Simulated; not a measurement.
# Sr2FeO4, r2SCAN: a self-consistent calculation at fixed positions

Program: an electronic-structure code (development build), plane waves with its own PAW datasets. The cell is a known structure type with other elements put in, at an estimated volume. It was generated, and needn't be a real material.

## Input

Lengths are in Å, energies in eV and positions fractional. Keys for the starting density, mixing and convergence are left out.

```yaml
crystal:
  lattice:
    - [0.0, 3.82210748, 0.0]
    - [3.82210748, 0.0, 0.0]
    - [1.91105423, 1.91105423, -6.27078399]
  atoms:
    - { symbol: Sr, position: [0.3538, 0.3538, 0.2924] }
    - { symbol: Sr, position: [0.6462, 0.6462, 0.7076] }
    - { symbol: Fe, position: [0.0, 0.0, 0.0] }
    - { symbol: O, position: [0.5, 0.0, 0.0] }
    - { symbol: O, position: [0.0, 0.5, 0.0] }
    - { symbol: O, position: [0.163, 0.163, 0.674] }
    - { symbol: O, position: [0.837, 0.837, 0.326] }
kpoints:
  mp_grid: { grid: [5, 5, 3], shift: [0.5, 0.5, 0.0] }
magnetization:
  spin_polarized: true
scf:
  occupations: { method: fermi_dirac }
hamiltonian:
  pseudopotentials: { kind: paw }
  xc: r2scan
basis:
  ecutwfc: 500
```

## Result

- Free energy: -13877.6597 eV per cell, -1982.5228 eV per atom (its zero depends on the PAW datasets)
- Energy extrapolated to zero smearing: -13877.6432 eV per cell
- Valence electrons: 60
- k-points at the start of the run: 24
- Spin: collinear
- Total spin moment of the cell: about 3.8 μB

Electrons near each atom are the smooth valence density's integral over a sphere (radii in Å: Sr 1.40, Fe 1.40, O 0.95). The spheres may overlap, only waves up to 11 Å⁻¹ are summed, and the values aren't ionic charges. The spin moments are the program's own, from other spheres that don't overlap.

| Atom | Electrons | Spin moment, μB |
|---|---|---|
| Sr 1 | 8.12 | 0.00 |
| Sr 2 | 8.12 | 0.00 |
| Fe 3 | 16.40 | 3.11 |
| O 4 | 5.74 | 0.12 |
| O 5 | 5.74 | 0.12 |
| O 6 | 5.65 | 0.04 |
| O 7 | 5.65 | 0.04 |

Long-wave Fourier components of the smooth valence density, as its integral over the cell times exp(-iG·r), in electrons:

| h k l | d, Å | Re | Im |
|---|---|---|---|
| 0 0 1 | 6.271 | 16.3 | 0.00 |
| 0 1 0 | 3.656 | 10.5 | 0.00 |
| 0 1 1 | 3.656 | 10.5 | 0.00 |
| 1 0 0 | 3.656 | 10.5 | 0.00 |
| 1 0 1 | 3.656 | 10.5 | 0.00 |
| 0 0 2 | 3.135 | 6.76 | 0.00 |
| 0 1 2 | 2.821 | 10.0 | 0.00 |
| 0 1 -1 | 2.821 | 10.0 | 0.00 |
| 1 0 2 | 2.821 | 10.0 | 0.00 |
| 1 0 -1 | 2.821 | 10.0 | 0.00 |
| 1 -1 0 | 2.703 | 18.7 | 0.00 |
| 1 1 1 | 2.703 | 18.7 | 0.00 |
| 1 1 0 | 2.482 | -3.44 | 0.00 |
| 1 1 2 | 2.482 | -3.44 | 0.00 |

This state isn't known to be the ground state.
